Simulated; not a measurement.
# CrF6MgTe, r2SCAN +U: a self-consistent calculation at fixed positions

Program: an electronic-structure code (development build), plane waves with its own PAW datasets. The cell is a crystal's, with a point defect. It was generated, and needn't be a real material.

## Input

Lengths are in Å, energies in eV and positions fractional. Keys for the starting density, mixing and convergence are left out.

```yaml
crystal:
  lattice:
    - [5.790958, 0.128085, 0.032018]
    - [-2.784554, 4.822331, 0.002778]
    - [-0.046398, -3.23891, 4.813341]
  atoms:
    - { symbol: Cr, position: [0.00925, 0.988032, 0.989702] }
    - { symbol: F, position: [0.237646, 0.895366, 0.760851] }
    - { symbol: F, position: [0.862337, 0.090946, 0.745004] }
    - { symbol: F, position: [0.654698, 0.529276, 0.763956] }
    - { symbol: F, position: [0.743928, 0.096496, 0.22324] }
    - { symbol: F, position: [0.143321, 0.895887, 0.241856] }
    - { symbol: F, position: [0.351629, 0.469896, 0.227479] }
    - { symbol: Mg, position: [0.461304, 0.974214, 0.498603] }
    - { symbol: Te, position: [0.190808, 0.521993, 0.814534] }
kpoints:
  mp_grid: { grid: [4, 5, 4], shift: [0.0, 0.0, 0.5] }
magnetization:
  spin_polarized: false
scf:
  occupations: { method: methfessel_paxton, width: 0.0624 }
  lower_state_search: "off"
hamiltonian:
  pseudopotentials: { kind: paw }
  xc: r2scan
  hubbard:
    projectors: all-electron-ortho-atomic
    sites: [{ species: Cr, l: d, u_eff: 3.49 }]
basis:
  ecutwfc: 500
```

## Result

- Free energy: -17161.0571 eV per cell, -1906.7841 eV per atom (its zero depends on the PAW datasets)
- Energy extrapolated to zero smearing: -17161.0570 eV per cell
- Valence electrons: 82
- k-points at the start of the run: 40
- Spin: not polarised

Electrons near each atom are the smooth valence density's integral over a sphere (radii in Å: Cr 1.40, F 0.96, Mg 1.40, Te 1.40). The spheres may overlap, only waves up to 11 Å⁻¹ are summed, and the values aren't ionic charges.

| Atom | Electrons |
|---|---|
| Cr 1 | 13.40 |
| F 2 | 6.79 |
| F 3 | 6.76 |
| F 4 | 6.71 |
| F 5 | 6.67 |
| F 6 | 6.74 |
| F 7 | 6.71 |
| Mg 8 | 8.84 |
| Te 9 | 13.89 |

Eigenvalues of the Hubbard occupation matrices (for one spin):

- Cr 1 3d: 0.05 0.11 0.13 0.92 0.98

Long-wave Fourier components of the smooth valence density, as its integral over the cell times exp(-iG·r), in electrons:

| h k l | d, Å | Re | Im |
|---|---|---|---|
| 0 0 1 | 4.825 | 11.3 | 11.8 |
| 1 0 0 | 4.813 | 8.91 | -14.1 |
| 1 -1 0 | 4.619 | 0.10 | 7.93 |
| 0 1 -1 | 4.616 | 2.54 | 10.6 |
| 1 0 -1 | 4.131 | 16.7 | -8.63 |
| 0 1 0 | 4.062 | 14.8 | 4.25 |
| 1 -1 1 | 4.059 | 13.6 | -0.15 |
| 1 0 1 | 2.966 | 17.9 | 2.49 |
| 1 -1 -1 | 2.900 | 15.8 | 5.12 |
| 0 1 -2 | 2.897 | 17.8 | 6.32 |
| 2 -1 0 | 2.893 | 6.06 | 7.14 |
| 1 1 -1 | 2.893 | 8.80 | 7.86 |
| 1 -2 1 | 2.784 | 10.4 | 1.05 |
| 1 0 -2 | 2.501 | -6.48 | -0.01 |

This state isn't known to be the ground state.
